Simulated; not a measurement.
# Ta4C4, PBE: a self-consistent calculation at fixed positions

Program: an electronic-structure code (development build), plane waves with its own PAW datasets. The cell is strained, with displaced atoms. It was generated, and needn't be a real material.

## Input

Lengths are in Å, energies in eV and positions fractional. Keys for the starting density, mixing and convergence are left out.

```yaml
crystal:
  lattice:
    - [-4.249233, -0.001724, 0.038312]
    - [-0.038312, 0.040162, 4.335424]
    - [2.107185, 4.656618, 2.188718]
  atoms:
    - { symbol: Ta, position: [0.959194, 0.0002, 0.967305] }
    - { symbol: Ta, position: [0.480781, 0.515323, 0.983262] }
    - { symbol: Ta, position: [0.767261, 0.738992, 0.520139] }
    - { symbol: Ta, position: [0.260323, 0.2708, 0.499293] }
    - { symbol: C, position: [0.729089, 0.237568, 0.457132] }
    - { symbol: C, position: [0.260097, 0.767096, 0.500538] }
    - { symbol: C, position: [0.962485, 0.515294, 0.983279] }
    - { symbol: C, position: [0.495618, 0.029518, 0.990403] }
kpoints:
  mp_grid: { grid: [5, 5, 4], shift: [0.0, 0.0, 0.5] }
magnetization:
  spin_polarized: false
scf:
  occupations: { method: fermi_dirac }
  lower_state_search: "off"
hamiltonian:
  pseudopotentials: { kind: paw }
  xc: pbe
basis:
  ecutwfc: 420
```

## Result

- Free energy: -40735.5244 eV per cell, -5091.9406 eV per atom (its zero depends on the PAW datasets)
- Energy extrapolated to zero smearing: -40735.4899 eV per cell
- Valence electrons: 68
- k-points at the start of the run: 50
- Spin: not polarised

Electrons near each atom are the smooth valence density's integral over a sphere (radii in Å: Ta 1.40, C 1.06). The spheres may overlap, only waves up to 11 Å⁻¹ are summed, and the values aren't ionic charges.

| Atom | Electrons |
|---|---|
| Ta 1 | 11.80 |
| Ta 2 | 11.88 |
| Ta 3 | 11.86 |
| Ta 4 | 11.76 |
| C 5 | 4.19 |
| C 6 | 4.16 |
| C 7 | 4.24 |
| C 8 | 4.18 |

Long-wave Fourier components of the smooth valence density, as its integral over the cell times exp(-iG·r), in electrons:

| h k l | d, Å | Re | Im |
|---|---|---|---|
| 0 0 1 | 4.635 | -0.08 | 3.84 |
| 0 1 1 | 3.954 | -0.97 | 1.04 |
| 0 1 0 | 3.900 | -1.13 | 0.58 |
| 1 0 -1 | 3.864 | 0.49 | 0.79 |
| 1 0 0 | 3.861 | -0.51 | 1.72 |
| 1 1 0 | 3.062 | -0.13 | 3.63 |
| 1 -1 -1 | 3.007 | 0.00 | -0.34 |
| 1 1 1 | 2.569 | 12.9 | 0.28 |
| 1 1 -1 | 2.541 | 13.1 | 0.08 |
| 1 -1 -2 | 2.538 | 13.3 | 0.34 |
| 0 1 2 | 2.538 | 1.35 | 1.50 |
| 1 -1 0 | 2.508 | 12.7 | 0.60 |
| 1 0 -2 | 2.500 | -0.51 | -0.28 |
| 1 0 1 | 2.498 | -0.52 | 1.96 |

This state isn't known to be the ground state.
